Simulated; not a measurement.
# LiB2Al2, PBE: a self-consistent calculation at fixed positions

Program: an electronic-structure code (development build), plane waves with its own PAW datasets. The cell is a known structure type with other elements put in, at an estimated volume. It was generated, and needn't be a real material.

## Input

Lengths are in Å, energies in eV and positions fractional. Keys for the starting density, mixing and convergence are left out.

```yaml
crystal:
  lattice:
    - [1.729664, 2.995864, 0.0]
    - [-1.729664, 2.995864, 0.0]
    - [0.0, 0.0, 6.006041]
  atoms:
    - { symbol: Li, position: [0.0, 0.0, 0.0] }
    - { symbol: B, position: [0.33333, 0.33334, 0.2617] }
    - { symbol: B, position: [0.66667, 0.66666, 0.7383] }
    - { symbol: Al, position: [0.33333, 0.33334, 0.6298] }
    - { symbol: Al, position: [0.66667, 0.66666, 0.3702] }
kpoints:
  mp_grid: { grid: [6, 6, 3], shift: [0.0, 0.0, 0.0] }
magnetization:
  spin_polarized: false
scf:
  occupations: { method: fermi_dirac }
  lower_state_search: "off"
hamiltonian:
  pseudopotentials: { kind: paw }
  xc: pbe
basis:
  ecutwfc: 420
```

## Result

- Free energy: -1589.0453 eV per cell, -317.8091 eV per atom (its zero depends on the PAW datasets)
- Energy extrapolated to zero smearing: -1588.9961 eV per cell
- Valence electrons: 15
- k-points at the start of the run: 17
- Spin: not polarised

Electrons near each atom are the smooth valence density's integral over a sphere (radii in Å: Li 1.40, B 1.15, Al 1.40). The spheres may overlap, only waves up to 11 Å⁻¹ are summed, and the values aren't ionic charges.

| Atom | Electrons |
|---|---|
| Li 1 | 2.78 |
| B 2 | 2.82 |
| B 3 | 2.82 |
| Al 4 | 2.79 |
| Al 5 | 2.79 |

Long-wave Fourier components of the smooth valence density, as its integral over the cell times exp(-iG·r), in electrons:

| h k l | d, Å | Re | Im |
|---|---|---|---|
| 0 0 1 | 6.006 | -0.59 | 0.00 |
| 0 0 2 | 3.003 | -1.04 | 0.00 |
| 0 1 0 | 2.996 | -0.08 | 0.00 |
| 1 0 0 | 2.996 | -0.08 | 0.00 |
| 1 1 0 | 2.996 | -0.08 | 0.00 |
| 0 1 1 | 2.681 | 0.45 | 0.00 |
| 0 1 -1 | 2.681 | 3.72 | 0.00 |
| 1 0 1 | 2.681 | 0.45 | 0.00 |
| 1 0 -1 | 2.681 | 3.72 | 0.00 |
| 1 1 1 | 2.681 | 3.72 | 0.00 |
| 1 1 -1 | 2.681 | 0.45 | 0.00 |
| 0 1 2 | 2.121 | 2.43 | 0.00 |
| 0 1 -2 | 2.121 | 1.69 | 0.00 |
| 1 0 2 | 2.121 | 2.43 | 0.00 |

This state isn't known to be the ground state.
